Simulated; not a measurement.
# Cd2Se4S10, r2SCAN: a self-consistent calculation at fixed positions

Program: an electronic-structure code (development build), plane waves with its own PAW datasets. The cell is a known structure type with other elements put in, at an estimated volume. It was generated, and needn't be a real material.

## Input

Lengths are in Å, energies in eV and positions fractional. Keys for the starting density, mixing and convergence are left out.

```yaml
crystal:
  lattice:
    - [4.625047, 6.524291, 0.0]
    - [4.625047, -6.524291, 0.0]
    - [3.404701, 0.0, -6.047307]
  atoms:
    - { symbol: Cd, position: [0.58867, 0.41133, 0.75] }
    - { symbol: Cd, position: [0.41133, 0.58867, 0.25] }
    - { symbol: Se, position: [0.28494, 0.00388, 0.38141] }
    - { symbol: Se, position: [0.99612, 0.71506, 0.11859] }
    - { symbol: Se, position: [0.71506, 0.99612, 0.61859] }
    - { symbol: Se, position: [0.00388, 0.28494, 0.88141] }
    - { symbol: S, position: [0.4752, 0.9204, 0.2771] }
    - { symbol: S, position: [0.0796, 0.5248, 0.2229] }
    - { symbol: S, position: [0.5248, 0.0796, 0.7229] }
    - { symbol: S, position: [0.9204, 0.4752, 0.7771] }
    - { symbol: S, position: [0.4043, 0.2749, 0.1825] }
    - { symbol: S, position: [0.7251, 0.5957, 0.3175] }
    - { symbol: S, position: [0.5957, 0.7251, 0.8175] }
    - { symbol: S, position: [0.2749, 0.4043, 0.6825] }
    - { symbol: S, position: [0.0865, 0.9135, 0.25] }
    - { symbol: S, position: [0.9135, 0.0865, 0.75] }
kpoints:
  mp_grid: { grid: [3, 3, 3], shift: [0.5, 0.5, 0.5] }
magnetization:
  spin_polarized: false
scf:
  occupations: { method: fermi_dirac }
  lower_state_search: "off"
hamiltonian:
  pseudopotentials: { kind: paw }
  xc: r2scan
basis:
  ecutwfc: 500
```

## Result

- Free energy: -47496.4236 eV per cell, -2968.5265 eV per atom (its zero depends on the PAW datasets)
- Energy extrapolated to zero smearing: -47496.4229 eV per cell
- Valence electrons: 164
- k-points at the start of the run: 10
- Spin: not polarised

Electrons near each atom are the smooth valence density's integral over a sphere (radii in Å: Cd 1.40, Se 1.40, S 1.32). The spheres may overlap, only waves up to 11 Å⁻¹ are summed, and the values aren't ionic charges.

| Atom | Electrons |
|---|---|
| Cd 1 | 18.68 |
| Cd 2 | 18.68 |
| Se 3 | 16.19 |
| Se 4 | 16.19 |
| Se 5 | 16.19 |
| Se 6 | 16.19 |
| S 7 | 5.79 |
| S 8 | 5.79 |
| S 9 | 5.79 |
| S 10 | 5.79 |
| S 11 | 5.78 |
| S 12 | 5.78 |
| S 13 | 5.78 |
| S 14 | 5.78 |
| S 15 | 5.79 |
| S 16 | 5.79 |

Long-wave Fourier components of the smooth valence density, as its integral over the cell times exp(-iG·r), in electrons:

| h k l | d, Å | Re | Im |
|---|---|---|---|
| 0 1 0 | 6.857 | -10.6 | 0.00 |
| 1 0 0 | 6.857 | -10.6 | 0.00 |
| 1 -1 0 | 6.524 | 4.12 | 0.00 |
| 0 1 1 | 5.926 | 18.5 | 0.00 |
| 1 0 1 | 5.926 | -18.5 | 0.00 |
| 1 -1 1 | 4.435 | -17.9 | 0.00 |
| 1 -1 -1 | 4.435 | 17.9 | 0.00 |
| 1 1 0 | 4.030 | 8.18 | 0.00 |
| 1 -2 0 | 3.828 | -23.9 | 0.00 |
| 2 -1 0 | 3.828 | -23.9 | 0.00 |
| 0 1 -1 | 3.814 | -59.3 | 0.00 |
| 1 0 -1 | 3.814 | 59.3 | 0.00 |
| 0 2 1 | 3.723 | -66.0 | 0.00 |
| 2 0 1 | 3.723 | 66.0 | 0.00 |

This state isn't known to be the ground state.
